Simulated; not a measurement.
# Ho2Rh6, PBE: a self-consistent calculation at fixed positions

Program: an electronic-structure code (development build), plane waves with its own PAW datasets. The cell is a known structure type with other elements put in, then strained and with its atoms displaced. It was generated, and needn't be a real material.

## Input

Lengths are in Å, energies in eV and positions fractional. Keys for the starting density, mixing and convergence are left out.

```yaml
crystal:
  lattice:
    - [2.931383, 4.96372, 0.018286]
    - [-2.94714, 4.972817, -0.018135]
    - [0.029038, 6.9e-05, 4.613688]
  atoms:
    - { symbol: Ho, position: [0.32633, 0.337375, 0.255586] }
    - { symbol: Ho, position: [0.648022, 0.669122, 0.764891] }
    - { symbol: Rh, position: [0.839041, 0.83349, 0.245858] }
    - { symbol: Rh, position: [0.166122, 0.660136, 0.766609] }
    - { symbol: Rh, position: [0.357305, 0.816156, 0.241178] }
    - { symbol: Rh, position: [0.173692, 0.175537, 0.75481] }
    - { symbol: Rh, position: [0.839237, 0.350058, 0.260377] }
    - { symbol: Rh, position: [0.668156, 0.174372, 0.773862] }
kpoints:
  mp_grid: { grid: [4, 4, 4], shift: [0.5, 0.0, 0.0] }
magnetization:
  spin_polarized: false
scf:
  occupations: { method: fermi_dirac }
  lower_state_search: "off"
hamiltonian:
  pseudopotentials: { kind: paw }
  xc: pbe
basis:
  ecutwfc: 420
```

## Result

- Free energy: -61053.2712 eV per cell, -7631.6589 eV per atom (its zero depends on the PAW datasets)
- Energy extrapolated to zero smearing: -61052.5392 eV per cell
- Valence electrons: 144
- k-points at the start of the run: 32
- Spin: not polarised

Electrons near each atom are the smooth valence density's integral over a sphere (radii in Å: Ho 1.40, Rh 1.40). The spheres may overlap, only waves up to 11 Å⁻¹ are summed, and the values aren't ionic charges.

| Atom | Electrons |
|---|---|
| Ho 1 | 19.24 |
| Ho 2 | 19.27 |
| Rh 3 | 16.16 |
| Rh 4 | 16.20 |
| Rh 5 | 16.23 |
| Rh 6 | 16.19 |
| Rh 7 | 16.20 |
| Rh 8 | 16.17 |

Long-wave Fourier components of the smooth valence density, as its integral over the cell times exp(-iG·r), in electrons:

| h k l | d, Å | Re | Im |
|---|---|---|---|
| 0 1 0 | 5.066 | -7.88 | 0.86 |
| 1 0 0 | 5.052 | -5.61 | -1.04 |
| 1 1 0 | 4.968 | -4.91 | -1.26 |
| 0 0 1 | 4.613 | 5.16 | -0.24 |
| 0 1 -1 | 3.429 | 3.66 | 1.10 |
| 1 0 1 | 3.425 | -4.94 | -0.73 |
| 0 1 1 | 3.393 | -2.13 | 3.47 |
| 1 0 -1 | 3.389 | 2.26 | 2.35 |
| 1 1 1 | 3.381 | 5.32 | 3.18 |
| 1 1 -1 | 3.381 | -3.55 | -1.23 |
| 1 -1 0 | 2.939 | 5.96 | 4.42 |
| 1 2 0 | 2.889 | 6.08 | 4.29 |
| 2 1 0 | 2.882 | 5.54 | 7.27 |
| 0 2 0 | 2.533 | -39.6 | 0.79 |

This state isn't known to be the ground state.
